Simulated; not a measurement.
# CdCrF6, r2SCAN: a self-consistent calculation at fixed positions

Program: an electronic-structure code (development build), plane waves with its own PAW datasets. The cell matches entry 1525283 of the Crystallography Open Database, at 1.034 times its volume per atom.

## Input

Lengths are in Å, energies in eV and positions fractional. Keys for the starting density, mixing and convergence are left out.

```yaml
crystal:
  lattice:
    - [2.59916193, 1.50062665, 4.74490664]
    - [-2.59916193, 1.50062665, 4.74490664]
    - [0.0, -3.00125329, 4.74490664]
  atoms:
    - { symbol: Cd, position: [0.5, 0.5, 0.5] }
    - { symbol: Cr, position: [0.0, 0.0, 0.0] }
    - { symbol: F, position: [0.22, 0.63, 0.925] }
    - { symbol: F, position: [0.925, 0.22, 0.63] }
    - { symbol: F, position: [0.63, 0.925, 0.22] }
    - { symbol: F, position: [0.78, 0.37, 0.075] }
    - { symbol: F, position: [0.075, 0.78, 0.37] }
    - { symbol: F, position: [0.37, 0.075, 0.78] }
kpoints:
  mp_grid: { grid: [4, 4, 4], shift: [0.0, 0.0, 0.0] }
magnetization:
  spin_polarized: true
scf:
  occupations: { method: fermi_dirac }
hamiltonian:
  pseudopotentials: { kind: paw }
  xc: r2scan
total_charge: -1
basis:
  ecutwfc: 500
```

## Result

- Free energy: -16509.3237 eV per cell, -2063.6655 eV per atom (its zero depends on the PAW datasets)
- Energy extrapolated to zero smearing: -16509.3237 eV per cell
- Valence electrons: 77
- k-points at the start of the run: 14
- Spin: collinear
- Total spin moment of the cell: about 3.0 μB

Electrons near each atom are the smooth valence density's integral over a sphere (radii in Å: Cd 1.40, Cr 1.40, F 0.96). The spheres may overlap, only waves up to 11 Å⁻¹ are summed, and the values aren't ionic charges. The spin moments are the program's own, from other spheres that don't overlap.

| Atom | Electrons | Spin moment, μB |
|---|---|---|
| Cd 1 | 18.57 | 0.00 |
| Cr 2 | 14.81 | 2.35 |
| F 3 | 6.78 | 0.02 |
| F 4 | 6.78 | 0.02 |
| F 5 | 6.78 | 0.02 |
| F 6 | 6.78 | 0.02 |
| F 7 | 6.78 | 0.02 |
| F 8 | 6.78 | 0.02 |

Long-wave Fourier components of the smooth valence density, as its integral over the cell times exp(-iG·r), in electrons:

| h k l | d, Å | Re | Im |
|---|---|---|---|
| 1 1 1 | 4.745 | 0.91 | 0.00 |
| 0 0 1 | 4.292 | -0.03 | 0.00 |
| 0 1 0 | 4.292 | -0.03 | 0.00 |
| 1 0 0 | 4.292 | -0.03 | 0.00 |
| 0 1 1 | 3.805 | 28.8 | 0.00 |
| 1 0 1 | 3.805 | 28.8 | 0.00 |
| 1 1 0 | 3.805 | 28.8 | 0.00 |
| 1 1 2 | 2.792 | 20.2 | 0.00 |
| 1 2 1 | 2.792 | 20.2 | 0.00 |
| 2 1 1 | 2.792 | 20.2 | 0.00 |
| 0 1 -1 | 2.599 | 6.39 | 0.00 |
| 1 0 -1 | 2.599 | 6.39 | 0.00 |
| 1 -1 0 | 2.599 | 6.39 | 0.00 |
| 1 2 2 | 2.406 | -6.52 | 0.00 |

This state isn't known to be the ground state.
